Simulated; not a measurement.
# Co2Se2, r2SCAN +U: a self-consistent calculation at fixed positions

Program: an electronic-structure code (development build), plane waves with its own PAW datasets. The cell is a known structure type with other elements put in, at an estimated volume. It was generated, and needn't be a real material.

## Input

Lengths are in Å, energies in eV and positions fractional. Keys for the starting density, mixing and convergence are left out.

```yaml
crystal:
  lattice:
    - [2.91164039, 2.91164039, 0.0]
    - [-2.91164039, 2.91164039, 0.0]
    - [0.0, 0.0, 5.82328078]
  atoms:
    - { symbol: Co, position: [0.0, 0.0, 0.0], spin: 3.0 }
    - { symbol: Co, position: [0.5, 0.5, 0.5], spin: -3.0 }
    - { symbol: Se, position: [0.5, 0.0, 0.25] }
    - { symbol: Se, position: [0.0, 0.5, 0.75] }
kpoints:
  mp_grid: { grid: [5, 5, 3], shift: [0.5, 0.5, 0.5] }
magnetization:
  spin_polarized: true
scf:
  occupations: { method: gaussian, width: 0.0163 }
hamiltonian:
  pseudopotentials: { kind: paw }
  xc: r2scan
  hubbard:
    projectors: all-electron-ortho-atomic
    sites: [{ species: Co, l: d, u_eff: 5.98 }]
basis:
  ecutwfc: 500
```

## Result

- Free energy: -21218.1578 eV per cell, -5304.5395 eV per atom (its zero depends on the PAW datasets)
- Energy extrapolated to zero smearing: -21218.1578 eV per cell
- Valence electrons: 66
- k-points at the start of the run: 12
- Spin: collinear
- Total spin moment of the cell: about 0.0 μB

Electrons near each atom are the smooth valence density's integral over a sphere (radii in Å: Co 1.39, Se 1.40). The spheres may overlap, only waves up to 11 Å⁻¹ are summed, and the values aren't ionic charges. The spin moments are the program's own, from other spheres that don't overlap.

| Atom | Electrons | Spin moment, μB |
|---|---|---|
| Co 1 | 15.90 | 2.74 |
| Co 2 | 15.90 | -2.74 |
| Se 3 | 15.13 | 0.00 |
| Se 4 | 15.13 | 0.00 |

Long-wave Fourier components of the smooth valence density, as the integral over the cell of the density times exp(-iG·r), in electrons:

| h k l | d, Å | Re | Im |
|---|---|---|---|
| 0 1 1 | 3.362 | 26.1 | -23.5 |
| 0 1 -1 | 3.362 | 26.1 | 23.5 |
| 1 0 1 | 3.362 | 26.1 | 23.5 |
| 1 0 -1 | 3.362 | 26.1 | -23.5 |
| 1 1 0 | 2.912 | 3.06 | 0.00 |
| 0 0 2 | 2.912 | 3.06 | 0.00 |
| 1 -1 0 | 2.912 | 3.06 | 0.00 |
| 0 2 0 | 2.059 | 35.5 | 0.00 |
| 1 1 2 | 2.059 | 35.5 | 0.00 |
| 1 1 -2 | 2.059 | 35.5 | 0.00 |
| 1 -1 2 | 2.059 | 35.5 | 0.00 |
| 1 -1 -2 | 2.059 | 35.5 | 0.00 |
| 2 0 0 | 2.059 | 35.5 | 0.00 |
| 1 2 1 | 1.756 | 17.0 | 13.4 |

This state isn't known to be the ground state.
